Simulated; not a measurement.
# RuIn3Mg, a composed functional: a self-consistent calculation at fixed positions

Program: an electronic-structure code (development build), plane waves with its own PAW datasets. The cell is a known structure type with other elements put in, at an estimated volume. It was generated, and needn't be a real material.

## Input

Lengths are in Å, energies in eV and positions fractional. Keys for the starting density, mixing and convergence are left out.

```yaml
crystal:
  lattice:
    - [0.0, 4.478781, 0.0]
    - [4.478781, 0.0, 0.0]
    - [2.239391, 2.239391, -6.030763]
  atoms:
    - { symbol: Ru, position: [0.0, 0.0, 0.0] }
    - { symbol: In, position: [0.6108, 0.6108, 0.7784] }
    - { symbol: In, position: [0.3892, 0.3892, 0.2216] }
    - { symbol: In, position: [0.75, 0.25, 0.5] }
    - { symbol: Mg, position: [0.25, 0.75, 0.5] }
kpoints:
  mp_grid: { grid: [4, 4, 3], shift: [0.0, 0.0, 0.5] }
magnetization:
  spin_polarized: false
scf:
  occupations: { method: fermi_dirac }
  lower_state_search: "off"
hamiltonian:
  pseudopotentials: { kind: paw }
  xc: { exchange: { rpw86: 0.6, pbe: 0.4 }, correlation: pbesol }
basis:
  ecutwfc: 420
```

## Result

- Free energy: -24748.4907 eV per cell, -4949.6981 eV per atom (its zero depends on the PAW datasets)
- Energy extrapolated to zero smearing: -24748.3805 eV per cell
- Valence electrons: 65
- k-points at the start of the run: 17
- Spin: not polarised

Electrons near each atom are the smooth valence density's integral over a sphere (radii in Å: Ru 1.40, In 1.40, Mg 1.40). The spheres may overlap, only waves up to 11 Å⁻¹ are summed, and the values aren't ionic charges.

| Atom | Electrons |
|---|---|
| Ru 1 | 14.58 |
| In 2 | 11.61 |
| In 3 | 11.61 |
| In 4 | 11.58 |
| Mg 5 | 8.96 |

Long-wave Fourier components of the smooth valence density, as its integral over the cell times exp(-iG·r), in electrons:

| h k l | d, Å | Re | Im |
|---|---|---|---|
| 0 0 1 | 6.031 | -1.99 | 0.00 |
| 1 0 0 | 4.199 | -2.46 | 1.50 |
| 0 1 0 | 4.199 | -2.46 | -1.50 |
| 0 1 1 | 4.199 | -2.46 | 1.50 |
| 1 0 1 | 4.199 | -2.46 | -1.50 |
| 1 -1 0 | 3.167 | 10.8 | 0.00 |
| 1 1 1 | 3.167 | 10.8 | 0.00 |
| 0 0 2 | 3.015 | 10.1 | 0.00 |
| 0 1 2 | 2.992 | 17.1 | -0.51 |
| 0 1 -1 | 2.992 | 17.1 | 0.51 |
| 1 0 2 | 2.992 | 17.1 | 0.51 |
| 1 0 -1 | 2.992 | 17.1 | -0.51 |
| 1 1 0 | 2.804 | 25.4 | 0.00 |
| 1 -1 1 | 2.804 | 25.4 | 0.00 |

This state isn't known to be the ground state.
